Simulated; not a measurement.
# FeCo, PBE: a self-consistent calculation at fixed positions

Program: an electronic-structure code (development build), plane waves with its own PAW datasets. The cell is a known structure type with other elements put in, at an estimated volume, with no exact symmetry. It was generated, and needn't be a real material.

## Input

Lengths are in Å, energies in eV and positions fractional. Keys for the starting density, mixing and convergence are left out.

```yaml
crystal:
  lattice:
    - [2.78065176, -0.17333142, 0.10372956]
    - [-0.01448783, 2.87701492, -0.02632336]
    - [-0.0210175, 0.00823576, 3.01146265]
  atoms:
    - { symbol: Fe, position: [0.99511109, 0.993330297, 0.009446973], spin: 3.99, spin_axis: [0.0, 0.0, 1.0] }
    - { symbol: Co, position: [0.504242194, 0.511233918, 0.528922693], spin: 3.0, spin_axis: [0.86603, 0.0, -0.5] }
kpoints:
  mp_grid: { grid: [6, 6, 6], shift: [0.0, 0.5, 0.5] }
magnetization:
  noncollinear: true
  spin_orbit: false
scf:
  occupations: { method: fermi_dirac }
hamiltonian:
  pseudopotentials: { kind: paw }
  xc: pbe
basis:
  ecutwfc: 420
```

## Result

The moments were held by a constraint that the input above leaves out: spin_locking {"lock_directions": true}.

- Free energy: -9606.0129 eV per cell, -4803.0064 eV per atom (its zero depends on the PAW datasets)
- Energy extrapolated to zero smearing: -9605.9338 eV per cell
- Valence electrons: 33
- k-points at the start of the run: 108
- Spin: spinor wavefunctions
- Total spin moment of the cell: about (0.0, 0.0, 2.7) μB

Electrons near each atom are the smooth valence density's integral over a sphere (radii in Å: Fe 1.40, Co 1.39). The spheres may overlap, only waves up to 11 Å⁻¹ are summed, and the values aren't ionic charges. The spin moments are the program's own, under a smooth weight round each atom that overlaps its neighbours', so an atom can show some of a neighbour's spin and they needn't add up to the total.

| Atom | Electrons | Spin moment (x, y, z), μB |
|---|---|---|
| Fe 1 | 15.76 | 0.00, 0.00, 2.58 |
| Co 2 | 16.86 | 0.00, 0.00, 0.06 |

Long-wave Fourier components of the smooth valence density, as its integral over the cell times exp(-iG·r), in electrons:

| h k l | d, Å | Re | Im |
|---|---|---|---|
| 0 0 1 | 3.010 | -1.02 | 1.61 |
| 0 1 0 | 2.871 | -1.19 | 1.34 |
| 1 0 0 | 2.780 | -1.22 | 0.66 |
| 0 1 -1 | 2.082 | 18.4 | 1.97 |
| 1 0 1 | 2.073 | 18.2 | -2.28 |
| 0 1 1 | 2.073 | 18.1 | -2.60 |
| 1 -1 0 | 2.068 | 18.4 | 0.33 |
| 1 0 -1 | 2.013 | 17.8 | 2.23 |
| 1 1 0 | 1.933 | 17.2 | -0.31 |
| 1 -1 1 | 1.725 | -1.08 | 0.64 |
| 1 -1 -1 | 1.685 | -0.94 | -1.47 |
| 1 1 1 | 1.640 | -0.82 | 2.24 |
| 1 1 -1 | 1.614 | -1.15 | 0.22 |
| 0 0 2 | 1.505 | 12.5 | -3.23 |
